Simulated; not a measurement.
# MgTe, PBE: a self-consistent calculation at fixed positions

Program: an electronic-structure code (development build), plane waves with its own PAW datasets. The cell is a known structure type with other elements put in, at an estimated volume. It was generated, and needn't be a real material.

## Input

Lengths are in Å, energies in eV and positions fractional. Keys for the starting density, mixing and convergence are left out.

```yaml
crystal:
  lattice:
    - [0.0, 3.034811, 3.034811]
    - [3.034811, 0.0, 3.034811]
    - [3.034811, 3.034811, 0.0]
  atoms:
    - { symbol: Mg, position: [0.0, 0.0, 0.0] }
    - { symbol: Te, position: [0.5, 0.5, 0.5] }
kpoints:
  mp_grid: { grid: [5, 5, 5], shift: [0.0, 0.0, 0.0] }
magnetization:
  spin_polarized: false
scf:
  occupations: { method: methfessel_paxton, width: 0.2004 }
  lower_state_search: "off"
hamiltonian:
  pseudopotentials: { kind: paw }
  xc: pbe
basis:
  ecutwfc: 420
```

## Result

- Free energy: -8905.3528 eV per cell, -4452.6764 eV per atom (its zero depends on the PAW datasets)
- Energy extrapolated to zero smearing: -8905.3529 eV per cell
- Valence electrons: 26
- k-points at the start of the run: 10
- Spin: not polarised

Electrons near each atom are the smooth valence density's integral over a sphere (radii in Å: Mg 1.40, Te 1.40). The spheres may overlap, only waves up to 11 Å⁻¹ are summed, and the values aren't ionic charges.

| Atom | Electrons |
|---|---|
| Mg 1 | 8.70 |
| Te 2 | 14.20 |

Long-wave Fourier components of the smooth valence density, as its integral over the cell times exp(-iG·r), in electrons:

| h k l | d, Å | Re | Im |
|---|---|---|---|
| 0 0 1 | 3.504 | -3.22 | 0.00 |
| 0 1 0 | 3.504 | -3.22 | 0.00 |
| 1 0 0 | 3.504 | -3.22 | 0.00 |
| 1 1 1 | 3.504 | -3.22 | 0.00 |
| 0 1 1 | 3.035 | 16.5 | 0.00 |
| 1 0 1 | 3.035 | 16.5 | 0.00 |
| 1 1 0 | 3.035 | 16.5 | 0.00 |
| 1 2 1 | 2.146 | 12.5 | 0.00 |
| 2 1 1 | 2.146 | 12.5 | 0.00 |
| 0 1 -1 | 2.146 | 12.5 | 0.00 |
| 1 0 -1 | 2.146 | 12.5 | 0.00 |
| 1 1 2 | 2.146 | 12.5 | 0.00 |
| 1 -1 0 | 2.146 | 12.5 | 0.00 |
| 1 1 -1 | 1.830 | 0.21 | 0.00 |

This state isn't known to be the ground state.
